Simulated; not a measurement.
# La4CuLiO8, r2SCAN: a self-consistent calculation at fixed positions

Program: an electronic-structure code (development build), plane waves with its own PAW datasets. The cell is a slab in vacuum. It was generated, and needn't be a real material.

## Input

Lengths are in Å, energies in eV and positions fractional. Keys for the starting density, mixing and convergence are left out.

```yaml
crystal:
  lattice:
    - [5.245452, 0.0, 0.0]
    - [-0.018394, 6.963724, 0.0]
    - [0.0, 0.0, 23.06970788]
  atoms:
    - { symbol: La, position: [0.005246, 0.30579, 0.43134353] }
    - { symbol: La, position: [0.954724, 0.827608, 0.48477503] }
    - { symbol: La, position: [0.48533, 0.488361, 0.53417387] }
    - { symbol: La, position: [0.502796, 0.99978, 0.59113625] }
    - { symbol: Cu, position: [0.985657, 0.253108, 0.56164057] }
    - { symbol: Li, position: [0.524683, 0.066743, 0.46506286] }
    - { symbol: O, position: [0.747275, 0.158711, 0.51353757] }
    - { symbol: O, position: [0.228574, 0.019641, 0.40683407] }
    - { symbol: O, position: [0.74774, 0.015528, 0.39632698] }
    - { symbol: O, position: [0.239671, 0.180493, 0.50952408] }
    - { symbol: O, position: [0.015285, 0.91749, 0.60367302] }
    - { symbol: O, position: [0.007785, 0.527726, 0.51990589] }
    - { symbol: O, position: [0.48903, 0.768385, 0.49846936] }
    - { symbol: O, position: [0.500779, 0.395571, 0.41476384] }
kpoints:
  mp_grid: { grid: [4, 3, 1], shift: [0.5, 0.0, 0.0] }
magnetization:
  spin_polarized: false
scf:
  occupations: { method: fermi_dirac }
hamiltonian:
  pseudopotentials: { kind: paw }
  xc: r2scan
basis:
  ecutwfc: 500
```

## Result

- Free energy: -36450.1064 eV per cell, -2603.5790 eV per atom (its zero depends on the PAW datasets)
- Energy extrapolated to zero smearing: -36450.0127 eV per cell
- Valence electrons: 114
- k-points at the start of the run: 6
- Spin: not polarised

Electrons near each atom are the smooth valence density's integral over a sphere (radii in Å: La 1.40, Cu 1.40, Li 1.40, O 0.95). The spheres may overlap, only waves up to 11 Å⁻¹ are summed, and the values aren't ionic charges.

| Atom | Electrons |
|---|---|
| La 1 | 8.20 |
| La 2 | 8.17 |
| La 3 | 8.34 |
| La 4 | 8.11 |
| Cu 5 | 19.25 |
| Li 6 | 4.16 |
| O 7 | 5.79 |
| O 8 | 5.42 |
| O 9 | 5.38 |
| O 10 | 5.73 |
| O 11 | 5.49 |
| O 12 | 5.70 |
| O 13 | 5.70 |
| O 14 | 5.42 |

Long-wave Fourier components of the smooth valence density, as the integral over the cell of the density times exp(-iG·r), in electrons:

| h k l | d, Å | Re | Im |
|---|---|---|---|
| 0 0 1 | 23.070 | -104 | 4.02 |
| 0 0 2 | 11.535 | 77.3 | -7.75 |
| 0 0 3 | 7.690 | -43.5 | 11.1 |
| 0 1 0 | 6.964 | 15.9 | -25.3 |
| 0 1 1 | 6.667 | -12.0 | 24.3 |
| 0 1 -1 | 6.667 | -12.7 | 21.8 |
| 0 1 2 | 5.962 | 1.29 | -18.2 |
| 0 1 -2 | 5.962 | 5.19 | -15.1 |
| 0 0 4 | 5.767 | 12.9 | -13.9 |
| 1 0 0 | 5.245 | 15.5 | 2.06 |
| 0 1 3 | 5.162 | 12.2 | 7.73 |
| 0 1 -3 | 5.162 | 1.58 | 7.26 |
| 1 0 1 | 5.115 | -14.1 | 3.17 |
| 1 0 -1 | 5.115 | -14.5 | -6.77 |

This state isn't known to be the ground state.
